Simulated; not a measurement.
# Cu2F6, r2SCAN +U: a self-consistent calculation at fixed positions

Program: an electronic-structure code (development build), plane waves with its own PAW datasets. The cell is a known structure type with other elements put in, at an estimated volume. It was generated, and needn't be a real material.

## Input

Lengths are in Å, energies in eV and positions fractional. Keys for the starting density, mixing and convergence are left out.

```yaml
crystal:
  lattice:
    - [3.67296818, 0.0, 0.0]
    - [0.0, 3.67296818, 0.0]
    - [0.0, 0.0, 7.34593637]
  atoms:
    - { symbol: Cu, position: [0.0, 0.0, 0.0], spin: 2.0 }
    - { symbol: Cu, position: [0.0, 0.0, 0.5], spin: -2.0 }
    - { symbol: F, position: [0.5, 0.0, 0.0] }
    - { symbol: F, position: [0.5, 0.0, 0.5] }
    - { symbol: F, position: [0.0, 0.5, 0.0] }
    - { symbol: F, position: [0.0, 0.5, 0.5] }
    - { symbol: F, position: [0.0, 0.0, 0.25] }
    - { symbol: F, position: [0.0, 0.0, 0.75] }
kpoints:
  mp_grid: { grid: [5, 5, 3], shift: [0.5, 0.5, 0.5] }
magnetization:
  spin_polarized: true
scf:
  occupations: { method: fermi_dirac, width: 0.0102 }
hamiltonian:
  pseudopotentials: { kind: paw }
  xc: r2scan
  hubbard:
    projectors: all-electron-ortho-atomic
    sites: [{ species: Cu, l: d, u_eff: 5.05 }]
basis:
  ecutwfc: 500
```

## Result

- Free energy: -18112.8056 eV per cell, -2264.1007 eV per atom (its zero depends on the PAW datasets)
- Energy extrapolated to zero smearing: -18112.8056 eV per cell
- Valence electrons: 80
- k-points at the start of the run: 38 (the crystal's symmetry wasn't imposed)
- Spin: collinear
- Total spin moment of the cell: about 0.0 μB

Electrons near each atom are the smooth valence density's integral over a sphere (radii in Å: Cu 1.40, F 0.96). The spheres may overlap, only waves up to 11 Å⁻¹ are summed, and the values aren't ionic charges. The spin moments are the program's own, from other spheres that don't overlap.

| Atom | Electrons | Spin moment, μB |
|---|---|---|
| Cu 1 | 20.05 | 1.31 |
| Cu 2 | 20.05 | -1.31 |
| F 3 | 6.79 | 0.17 |
| F 4 | 6.79 | -0.17 |
| F 5 | 6.79 | 0.17 |
| F 6 | 6.79 | -0.17 |
| F 7 | 6.78 | 0.00 |
| F 8 | 6.78 | 0.00 |

Long-wave Fourier components of the smooth valence density, as its integral over the cell times exp(-iG·r), in electrons:

| h k l | d, Å | Re | Im |
|---|---|---|---|
| 0 0 2 | 3.673 | 42.3 | 0.00 |
| 0 1 0 | 3.673 | 42.3 | 0.00 |
| 1 0 0 | 3.673 | 42.3 | 0.00 |
| 0 1 2 | 2.597 | 16.3 | 0.00 |
| 0 1 -2 | 2.597 | 16.3 | 0.00 |
| 1 0 2 | 2.597 | 16.3 | 0.00 |
| 1 0 -2 | 2.597 | 16.3 | 0.00 |
| 1 1 0 | 2.597 | 16.3 | 0.00 |
| 1 -1 0 | 2.597 | 16.3 | 0.00 |
| 1 1 2 | 2.121 | -2.04 | 0.00 |
| 1 1 -2 | 2.121 | -2.04 | 0.00 |
| 1 -1 2 | 2.121 | -2.04 | 0.00 |
| 1 -1 -2 | 2.121 | -2.04 | 0.00 |
| 0 0 4 | 1.837 | 42.6 | 0.00 |

This state isn't known to be the ground state.
